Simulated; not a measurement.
# Au2HoInH8N4, PBE: a self-consistent calculation at fixed positions

Program: an electronic-structure code (development build), plane waves with its own PAW datasets. The cell is a stack of two films. It was generated, and needn't be a real material.

## Input

Lengths are in Å, energies in eV and positions fractional. Keys for the starting density, mixing and convergence are left out.

```yaml
crystal:
  lattice:
    - [4.602346, -0.029005, -0.026068]
    - [0.031118, -4.985505, -0.025611]
    - [-0.035244, 0.032274, 6.30723]
  atoms:
    - { symbol: Au, position: [0.283178, 0.451367, 0.338658] }
    - { symbol: Au, position: [0.767658, 0.968163, 0.343421] }
    - { symbol: Ho, position: [0.762596, 0.492497, 0.13744] }
    - { symbol: In, position: [0.258405, 0.947172, 0.087538] }
    - { symbol: H, position: [0.803855, 0.904443, 0.608769] }
    - { symbol: H, position: [0.603196, 0.447477, 0.859423] }
    - { symbol: H, position: [0.312712, 0.589971, 0.598002] }
    - { symbol: H, position: [0.09453, 0.077803, 0.852046] }
    - { symbol: "N", position: [0.719908, 0.643466, 0.622436] }
    - { symbol: "N", position: [0.698307, 0.116664, 0.849089] }
    - { symbol: "N", position: [0.216252, 0.864668, 0.593697] }
    - { symbol: "N", position: [0.19727, 0.39472, 0.867283] }
    - { symbol: H, position: [0.430252, 0.169894, 0.568067] }
    - { symbol: H, position: [0.964748, 0.694604, 0.826667] }
    - { symbol: H, position: [0.90862, 0.341895, 0.627054] }
    - { symbol: H, position: [0.487899, 0.825486, 0.840922] }
kpoints:
  mp_grid: { grid: [4, 4, 3], shift: [0.5, 0.0, 0.0] }
magnetization:
  spin_polarized: false
scf:
  occupations: { method: fermi_dirac }
  lower_state_search: "off"
hamiltonian:
  pseudopotentials: { kind: paw }
  xc: pbe
basis:
  ecutwfc: 420
```

## Result

- Free energy: -44856.3442 eV per cell, -2803.5215 eV per atom (its zero depends on the PAW datasets)
- Energy extrapolated to zero smearing: -44855.9486 eV per cell
- Valence electrons: 100
- k-points at the start of the run: 24
- Spin: not polarised

Electrons near each atom are the smooth valence density's integral over a sphere (radii in Å: Au 1.40, Ho 1.40, In 1.40, H 0.66, N 1.02). The spheres may overlap, only waves up to 11 Å⁻¹ are summed, and the values aren't ionic charges.

| Atom | Electrons |
|---|---|
| Au 1 | 18.02 |
| Au 2 | 18.00 |
| Ho 3 | 19.26 |
| In 4 | 11.58 |
| H 5 | 0.65 |
| H 6 | 0.55 |
| H 7 | 0.60 |
| H 8 | 0.56 |
| N 9 | 4.51 |
| N 10 | 4.40 |
| N 11 | 4.42 |
| N 12 | 4.39 |
| H 13 | 0.46 |
| H 14 | 0.48 |
| H 15 | 0.43 |
| H 16 | 0.51 |

Long-wave Fourier components of the smooth valence density, as its integral over the cell times exp(-iG·r), in electrons:

| h k l | d, Å | Re | Im |
|---|---|---|---|
| 0 0 1 | 6.307 | 1.25 | -30.5 |
| 0 1 0 | 4.985 | -7.27 | 2.31 |
| 1 0 0 | 4.602 | -0.66 | 7.39 |
| 0 1 -1 | 3.930 | -3.69 | -11.6 |
| 0 1 1 | 3.892 | -4.83 | 2.66 |
| 1 0 -1 | 3.737 | -4.77 | 1.73 |
| 1 0 1 | 3.698 | 7.11 | 2.77 |
| 1 1 0 | 3.403 | -1.18 | 3.77 |
| 1 -1 0 | 3.361 | 4.71 | 1.77 |
| 0 0 2 | 3.153 | -9.07 | 1.40 |
| 1 1 -1 | 3.014 | -3.52 | -22.9 |
| 1 1 1 | 2.976 | 5.77 | -22.0 |
| 1 -1 -1 | 2.967 | -12.4 | -14.9 |
| 1 -1 1 | 2.964 | -6.46 | -25.7 |

This state isn't known to be the ground state.
